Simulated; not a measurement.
# Fe, PBE: a self-consistent calculation at fixed positions

Program: an electronic-structure code (development build), plane waves with its own PAW datasets. The system is an isolated atom, molecule or cluster in a periodic box.

## Input

Lengths are in Å, energies in eV and positions fractional. Keys for the starting density, mixing and convergence are left out.

```yaml
crystal:
  lattice:
    - [8.933985, 0.0, 0.0]
    - [0.0, 10.110676, 0.0]
    - [0.0, 0.0, 11.947226]
  atoms:
    - { symbol: Fe, position: [0.714232, 0.90294, 0.800452] }
kpoints:
  mp_grid: { grid: [1, 1, 1], shift: [0.0, 0.0, 0.0] }
magnetization:
  spin_polarized: false
scf:
  occupations: { method: methfessel_paxton, width: 0.0329 }
  lower_state_search: "off"
hamiltonian:
  pseudopotentials: { kind: paw }
  xc: pbe
basis:
  ecutwfc: 420
```

## Result

- Free energy: -4472.2814 eV per cell, -4472.2814 eV per atom (its zero depends on the PAW datasets)
- Energy extrapolated to zero smearing: -4472.2692 eV per cell
- Valence electrons: 16
- k-points at the start of the run: 1
- Spin: not polarised

Electrons near each atom are the smooth valence density's integral over a sphere (radii in Å: Fe 1.40). The spheres may overlap, only waves up to 11 Å⁻¹ are summed, and the values aren't ionic charges.

| Atom | Electrons |
|---|---|
| Fe 1 | 14.79 |

Long-wave Fourier components of the smooth valence density, as its integral over the cell times exp(-iG·r), in electrons:

| h k l | d, Å | Re | Im |
|---|---|---|---|
| 0 0 1 | 11.947 | 4.85 | 14.8 |
| 0 1 0 | 10.111 | 12.6 | 8.81 |
| 1 0 0 | 8.934 | -3.39 | 14.8 |
| 0 1 1 | 7.718 | -4.33 | 14.3 |
| 0 1 -1 | 7.718 | 12.0 | -8.99 |
| 1 0 1 | 7.155 | -14.8 | 1.37 |
| 1 0 -1 | 7.155 | 12.7 | 7.65 |
| 1 1 0 | 6.695 | -10.9 | 9.86 |
| 1 -1 0 | 6.695 | 5.52 | 13.6 |
| 0 0 2 | 5.974 | -11.6 | 8.54 |
| 1 1 1 | 5.840 | -12.5 | -7.10 |
| 1 1 -1 | 5.840 | 5.84 | 13.1 |
| 1 -1 1 | 5.840 | -10.9 | 9.26 |
| 1 -1 -1 | 5.840 | 14.3 | -0.98 |

This state isn't known to be the ground state.
